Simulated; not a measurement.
# Pt5PMnIn, r2SCAN: a self-consistent calculation at fixed positions

Program: an electronic-structure code (development build), plane waves with its own PAW datasets. The cell is a stack of two films. It was generated, and needn't be a real material.

## Input

Lengths are in Å, energies in eV and positions fractional. Keys for the starting density, mixing and convergence are left out.

```yaml
crystal:
  lattice:
    - [6.953182, 0.035021, -0.003095]
    - [0.1017, -4.057379, -0.040429]
    - [-0.002977, 0.067116, 6.72452]
  atoms:
    - { symbol: Pt, position: [0.062191, 0.890578, 0.161313] }
    - { symbol: Pt, position: [0.079767, 0.389976, 0.427555] }
    - { symbol: Pt, position: [0.502344, 0.890986, 0.151278] }
    - { symbol: Pt, position: [0.50044, 0.37344, 0.428419] }
    - { symbol: Pt, position: [0.786237, 0.394369, 0.150908] }
    - { symbol: P, position: [0.279139, 0.393042, 0.154657] }
    - { symbol: Mn, position: [0.781715, 0.894513, 0.422108] }
    - { symbol: In, position: [0.557472, 0.740173, 0.77338] }
kpoints:
  mp_grid: { grid: [3, 5, 3], shift: [0.5, 0.5, 0.0] }
magnetization:
  spin_polarized: true
scf:
  occupations: { method: methfessel_paxton, width: 0.1567 }
hamiltonian:
  pseudopotentials: { kind: paw }
  xc: r2scan
basis:
  ecutwfc: 500
```

## Result

- Free energy: -72958.2152 eV per cell, -9119.7769 eV per atom (its zero depends on the PAW datasets)
- Energy extrapolated to zero smearing: -72958.2161 eV per cell
- Valence electrons: 123
- k-points at the start of the run: 23
- Spin: collinear
- Total spin moment of the cell: about 4.6 μB

Electrons near each atom are the smooth valence density's integral over a sphere (radii in Å: Pt 1.40, P 1.39, Mn 1.40, In 1.40). The spheres may overlap, only waves up to 11 Å⁻¹ are summed, and the values aren't ionic charges. The spin moments are the program's own, from other spheres that don't overlap.

| Atom | Electrons | Spin moment, μB |
|---|---|---|
| Pt 1 | 17.00 | 0.01 |
| Pt 2 | 16.99 | 0.04 |
| Pt 3 | 17.06 | 0.04 |
| Pt 4 | 17.03 | 0.07 |
| Pt 5 | 16.93 | 0.12 |
| P 6 | 4.86 | -0.03 |
| Mn 7 | 14.10 | 4.14 |
| In 8 | 11.34 | 0.00 |

Long-wave Fourier components of the smooth valence density, as its integral over the cell times exp(-iG·r), in electrons:

| h k l | d, Å | Re | Im |
|---|---|---|---|
| 1 0 0 | 6.952 | -8.27 | 15.6 |
| 0 0 1 | 6.723 | -9.85 | -52.7 |
| 1 0 -1 | 4.834 | -5.32 | 11.3 |
| 1 0 1 | 4.832 | 2.04 | -12.1 |
| 0 1 0 | 4.057 | -2.88 | 5.48 |
| 1 1 0 | 3.535 | -4.69 | -4.92 |
| 0 1 -1 | 3.505 | 19.1 | 16.8 |
| 2 0 0 | 3.476 | 22.7 | -14.6 |
| 1 -1 0 | 3.474 | 4.57 | 8.36 |
| 0 1 1 | 3.443 | 5.64 | 10.2 |
| 0 0 2 | 3.362 | -0.65 | -4.83 |
| 1 1 -1 | 3.152 | 4.90 | -18.4 |
| 1 -1 1 | 3.108 | -26.3 | -5.22 |
| 1 1 1 | 3.107 | 13.8 | -25.6 |

This state isn't known to be the ground state.
